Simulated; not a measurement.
# HCl, PBEsol: a self-consistent calculation at fixed positions

Program: an electronic-structure code (development build), plane waves with its own PAW datasets. The cell matches entry 1010387 of the Crystallography Open Database, at 0.989 times its volume per atom.

## Input

Lengths are in Å, energies in eV and positions fractional. Keys for the starting density, mixing and convergence are left out.

```yaml
crystal:
  lattice:
    - [0.0, 2.719977, 2.719977]
    - [2.719977, 0.0, 2.719977]
    - [2.719977, 2.719977, 0.0]
  atoms:
    - { symbol: H, position: [0.0, 0.0, 0.0] }
    - { symbol: Cl, position: [0.5, 0.5, 0.5] }
kpoints:
  mp_grid: { grid: [6, 6, 6], shift: [0.0, 0.0, 0.0] }
magnetization:
  spin_polarized: false
scf:
  occupations: { method: fermi_dirac }
  lower_state_search: "off"
hamiltonian:
  pseudopotentials: { kind: paw }
  xc: pbesol
basis:
  ecutwfc: 420
```

## Result

- Free energy: -1074.2400 eV per cell, -537.1200 eV per atom (its zero depends on the PAW datasets)
- Energy extrapolated to zero smearing: -1074.2317 eV per cell
- Valence electrons: 8
- k-points at the start of the run: 16
- Spin: not polarised

Electrons near each atom are the smooth valence density's integral over a sphere (radii in Å: H 0.66, Cl 1.28). The spheres may overlap, only waves up to 11 Å⁻¹ are summed, and the values aren't ionic charges.

| Atom | Electrons |
|---|---|
| H 1 | 0.29 |
| Cl 2 | 5.92 |

Long-wave Fourier components of the smooth valence density, as its integral over the cell times exp(-iG·r), in electrons:

| h k l | d, Å | Re | Im |
|---|---|---|---|
| 0 1 0 | 3.141 | -3.22 | 0.00 |
| 1 0 0 | 3.141 | -3.22 | 0.00 |
| 1 1 1 | 3.141 | -3.22 | 0.00 |
| 0 0 1 | 3.141 | -3.22 | 0.00 |
| 0 1 1 | 2.720 | 3.25 | 0.00 |
| 1 0 1 | 2.720 | 3.25 | 0.00 |
| 1 1 0 | 2.720 | 3.25 | 0.00 |
| 1 -1 0 | 1.923 | 1.35 | 0.00 |
| 1 2 1 | 1.923 | 1.35 | 0.00 |
| 2 1 1 | 1.923 | 1.35 | 0.00 |
| 0 1 -1 | 1.923 | 1.35 | 0.00 |
| 1 0 -1 | 1.923 | 1.35 | 0.00 |
| 1 1 2 | 1.923 | 1.35 | 0.00 |
| 0 2 1 | 1.640 | -0.41 | 0.00 |

This state isn't known to be the ground state.
